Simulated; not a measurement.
# Te4CdAl2, a composed functional: a self-consistent calculation at fixed positions

Program: an electronic-structure code (development build), plane waves with its own PAW datasets. The cell is a slab in vacuum. It was generated, and needn't be a real material.

## Input

Lengths are in Å, energies in eV and positions fractional. Keys for the starting density, mixing and convergence are left out.

```yaml
crystal:
  lattice:
    - [7.495565, 0.0, 0.0]
    - [-2.590208, 5.366272, 0.0]
    - [0.0, 0.0, 21.22782841]
  atoms:
    - { symbol: Te, position: [0.017688, 0.25568, 0.53113755] }
    - { symbol: Te, position: [0.418633, 0.94997, 0.47078138] }
    - { symbol: Te, position: [0.80114, 0.672224, 0.40041778] }
    - { symbol: Te, position: [0.636332, 0.571755, 0.59958222] }
    - { symbol: Cd, position: [0.109803, 0.069827, 0.43344588] }
    - { symbol: Al, position: [0.702781, 0.343168, 0.49641983] }
    - { symbol: Al, position: [0.311131, 0.665937, 0.57264871] }
kpoints:
  mp_grid: { grid: [3, 4, 1], shift: [0.5, 0.5, 0.0] }
magnetization:
  spin_polarized: false
scf:
  occupations: { method: methfessel_paxton, width: 0.0641 }
  lower_state_search: "off"
hamiltonian:
  pseudopotentials: { kind: paw }
  xc: { exchange: r2scan, correlation: pbe }
efield:
  axis: 3
  dipole_correction: true
basis:
  ecutwfc: 500
```

## Result

- Free energy: -37326.6247 eV per cell, -5332.3750 eV per atom (its zero depends on the PAW datasets)
- Energy extrapolated to zero smearing: -37326.6247 eV per cell
- Valence electrons: 90
- k-points at the start of the run: 6
- Spin: not polarised

Electrons near each atom are the smooth valence density's integral over a sphere (radii in Å: Te 1.40, Cd 1.40, Al 1.40). The spheres may overlap, only waves up to 11 Å⁻¹ are summed, and the values aren't ionic charges.

| Atom | Electrons |
|---|---|
| Te 1 | 14.21 |
| Te 2 | 14.24 |
| Te 3 | 14.17 |
| Te 4 | 14.08 |
| Cd 5 | 18.78 |
| Al 6 | 2.02 |
| Al 7 | 1.76 |

Long-wave Fourier components of the smooth valence density, as the integral over the cell of the density times exp(-iG·r), in electrons:

| h k l | d, Å | Re | Im |
|---|---|---|---|
| 0 0 1 | 21.228 | -80.2 | -6.65 |
| 0 0 2 | 10.614 | 54.8 | 12.0 |
| 0 0 3 | 7.076 | -23.8 | -15.1 |
| 1 0 0 | 6.750 | 9.49 | 4.59 |
| 1 0 1 | 6.433 | -12.4 | -10.2 |
| 1 0 -1 | 6.433 | -6.02 | 7.88 |
| 1 0 2 | 5.696 | 14.4 | 6.61 |
| 1 0 -2 | 5.696 | 1.89 | -20.9 |
| 1 -1 0 | 5.532 | 24.4 | -8.71 |
| 0 1 0 | 5.366 | 7.69 | 1.18 |
| 1 -1 1 | 5.354 | -26.9 | 3.12 |
| 1 -1 -1 | 5.354 | -11.1 | 8.34 |
| 0 0 4 | 5.307 | -2.46 | 15.3 |
| 0 1 1 | 5.203 | -6.27 | -10.7 |

This state isn't known to be the ground state.
